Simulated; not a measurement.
# O4Tl2Ru2, r2SCAN with spin-orbit coupling: a self-consistent calculation at fixed positions

Program: an electronic-structure code (development build), plane waves with its own PAW datasets. The cell is a known structure type with other elements put in, at an estimated volume. It was generated, and needn't be a real material.

## Input

Lengths are in Å, energies in eV and positions fractional. Keys for the starting density, mixing and convergence are left out.

```yaml
crystal:
  lattice:
    - [2.708506, 4.691267, 0.0]
    - [-2.708506, 4.691267, 0.0]
    - [-2.708506, 1.563752, 4.654651]
  atoms:
    - { symbol: O, position: [0.5, 0.5, 0.0] }
    - { symbol: O, position: [0.0, 0.5, 0.0] }
    - { symbol: O, position: [0.5, 0.0, 0.0] }
    - { symbol: O, position: [0.5, 0.0, 0.5] }
    - { symbol: Tl, position: [0.123, 0.754, 0.369] }
    - { symbol: Tl, position: [0.877, 0.246, 0.631] }
    - { symbol: Ru, position: [0.381, 0.238, 0.143], spin: 2, spin_axis: [-0.48299, 0.27885, 0.83004] }
    - { symbol: Ru, position: [0.619, 0.762, 0.857], spin: 2, spin_axis: [-0.48299, 0.27885, 0.83004] }
kpoints:
  mp_grid: { grid: [4, 5, 4], shift: [0.5, 0.5, 0.0] }
magnetization:
  noncollinear: true
  spin_orbit: true
scf:
  occupations: { method: methfessel_paxton, width: 0.0676 }
hamiltonian:
  pseudopotentials: { kind: paw_fr }
  xc: r2scan
basis:
  ecutwfc: 500
```

## Result

- Free energy: -36881.1985 eV per cell, -4610.1498 eV per atom (its zero depends on the PAW datasets)
- Energy extrapolated to zero smearing: -36881.1981 eV per cell
- Valence electrons: 82
- k-points at the start of the run: 40
- Spin: spinor wavefunctions, with every site's spin moment under 0.01 μB

Electrons near each atom are the smooth valence density's integral over a sphere (radii in Å: O 0.95, Tl 1.40, Ru 1.40). The spheres may overlap, only waves up to 11 Å⁻¹ are summed, and the values aren't ionic charges.

| Atom | Electrons |
|---|---|
| O 1 | 6.09 |
| O 2 | 6.09 |
| O 3 | 6.09 |
| O 4 | 6.19 |
| Tl 5 | 11.29 |
| Tl 6 | 11.29 |
| Ru 7 | 17.93 |
| Ru 8 | 17.93 |

Long-wave Fourier components of the smooth valence density, as its integral over the cell times exp(-iG·r), in electrons:

| h k l | d, Å | Re | Im |
|---|---|---|---|
| 0 0 1 | 4.655 | 13.0 | 0.00 |
| 0 1 1 | 4.447 | -14.9 | 0.00 |
| 1 0 0 | 4.447 | -14.9 | 0.00 |
| 1 1 0 | 4.447 | -14.9 | 0.00 |
| 1 0 -1 | 3.894 | 2.16 | 0.00 |
| 0 1 0 | 3.894 | 2.16 | 0.00 |
| 1 1 1 | 3.894 | 2.16 | 0.00 |
| 1 1 -1 | 2.801 | -30.5 | 0.00 |
| 0 1 2 | 2.801 | -30.5 | 0.00 |
| 1 0 1 | 2.801 | -30.5 | 0.00 |
| 1 -1 -1 | 2.708 | 29.4 | 0.00 |
| 1 2 1 | 2.708 | 29.4 | 0.00 |
| 2 1 0 | 2.708 | 29.5 | 0.00 |
| 0 1 -1 | 2.400 | -2.77 | 0.00 |

This state isn't known to be the ground state.
